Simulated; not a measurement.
# C2Cl6F6Si2, PBE: a self-consistent calculation at fixed positions

Program: an electronic-structure code (development build), plane waves with its own PAW datasets. The cell is a slab in vacuum. It was generated, and needn't be a real material.

## Input

Lengths are in Å, energies in eV and positions fractional. Keys for the starting density, mixing and convergence are left out.

```yaml
crystal:
  lattice:
    - [10.046087, 0.0, 0.0]
    - [1.596566, -7.705143, 0.0]
    - [0.0, 0.0, 15.658941]
  atoms:
    - { symbol: C, position: [0.961967, 0.38244, 0.285701] }
    - { symbol: C, position: [0.345602, 0.674518, 0.218336] }
    - { symbol: Cl, position: [0.915838, 0.971772, 0.270599] }
    - { symbol: Cl, position: [0.003514, 0.69443, 0.018656] }
    - { symbol: Cl, position: [0.406221, 0.084127, 0.21926] }
    - { symbol: Cl, position: [0.710497, 0.3394, 0.179749] }
    - { symbol: F, position: [0.303631, 0.376826, 0.050656] }
    - { symbol: F, position: [0.433709, 0.643713, 0.14875] }
    - { symbol: Cl, position: [0.03235, 0.180342, 0.109307] }
    - { symbol: Cl, position: [0.705809, 0.850049, 0.083431] }
    - { symbol: Si, position: [0.912871, 0.214397, 0.203601] }
    - { symbol: Si, position: [0.426832, 0.847466, 0.288471] }
    - { symbol: F, position: [0.501788, 0.295196, 0.017833] }
    - { symbol: F, position: [0.349218, 0.530077, 0.257471] }
    - { symbol: F, position: [0.221037, 0.734716, 0.185445] }
    - { symbol: F, position: [0.948925, 0.561213, 0.239022] }
kpoints:
  mp_grid: { grid: [2, 3, 1], shift: [0.0, 0.5, 0.0] }
magnetization:
  spin_polarized: false
scf:
  occupations: { method: fermi_dirac }
  lower_state_search: "off"
hamiltonian:
  pseudopotentials: { kind: paw }
  xc: pbe
basis:
  ecutwfc: 420
```

## Result

- Free energy: -13088.4528 eV per cell, -818.0283 eV per atom (its zero depends on the PAW datasets)
- Energy extrapolated to zero smearing: -13088.1486 eV per cell
- Valence electrons: 100
- k-points at the start of the run: 4
- Spin: not polarised

Electrons near each atom are the smooth valence density's integral over a sphere (radii in Å: C 1.06, Cl 1.28, F 0.96, Si 1.40). The spheres may overlap, only waves up to 11 Å⁻¹ are summed, and the values aren't ionic charges.

| Atom | Electrons |
|---|---|
| C 1 | 3.36 |
| C 2 | 5.59 |
| Cl 3 | 6.19 |
| Cl 4 | 5.84 |
| Cl 5 | 6.16 |
| Cl 6 | 6.19 |
| F 7 | 6.37 |
| F 8 | 6.78 |
| Cl 9 | 6.35 |
| Cl 10 | 5.86 |
| Si 11 | 4.34 |
| Si 12 | 3.12 |
| F 13 | 6.35 |
| F 14 | 6.90 |
| F 15 | 6.83 |
| F 16 | 6.57 |

Long-wave Fourier components of the smooth valence density, as the integral over the cell of the density times exp(-iG·r), in electrons:

| h k l | d, Å | Re | Im |
|---|---|---|---|
| 0 0 1 | 15.659 | 42.2 | -71.4 |
| 1 0 0 | 9.837 | -0.54 | -10.2 |
| 1 0 1 | 8.330 | -12.0 | -5.35 |
| 1 0 -1 | 8.330 | 3.75 | -2.96 |
| 0 0 2 | 7.830 | -25.0 | -35.9 |
| 0 1 0 | 7.705 | -13.8 | 2.69 |
| 0 1 1 | 6.913 | -2.21 | 6.20 |
| 0 1 -1 | 6.913 | -12.5 | -11.1 |
| 1 1 0 | 6.769 | 10.6 | 11.9 |
| 1 1 1 | 6.213 | 0.30 | 0.52 |
| 1 1 -1 | 6.213 | 2.28 | 25.5 |
| 1 0 2 | 6.126 | -8.28 | 8.95 |
| 1 0 -2 | 6.126 | -0.14 | -0.68 |
| 1 -1 0 | 5.544 | -3.03 | 8.40 |

This state isn't known to be the ground state.
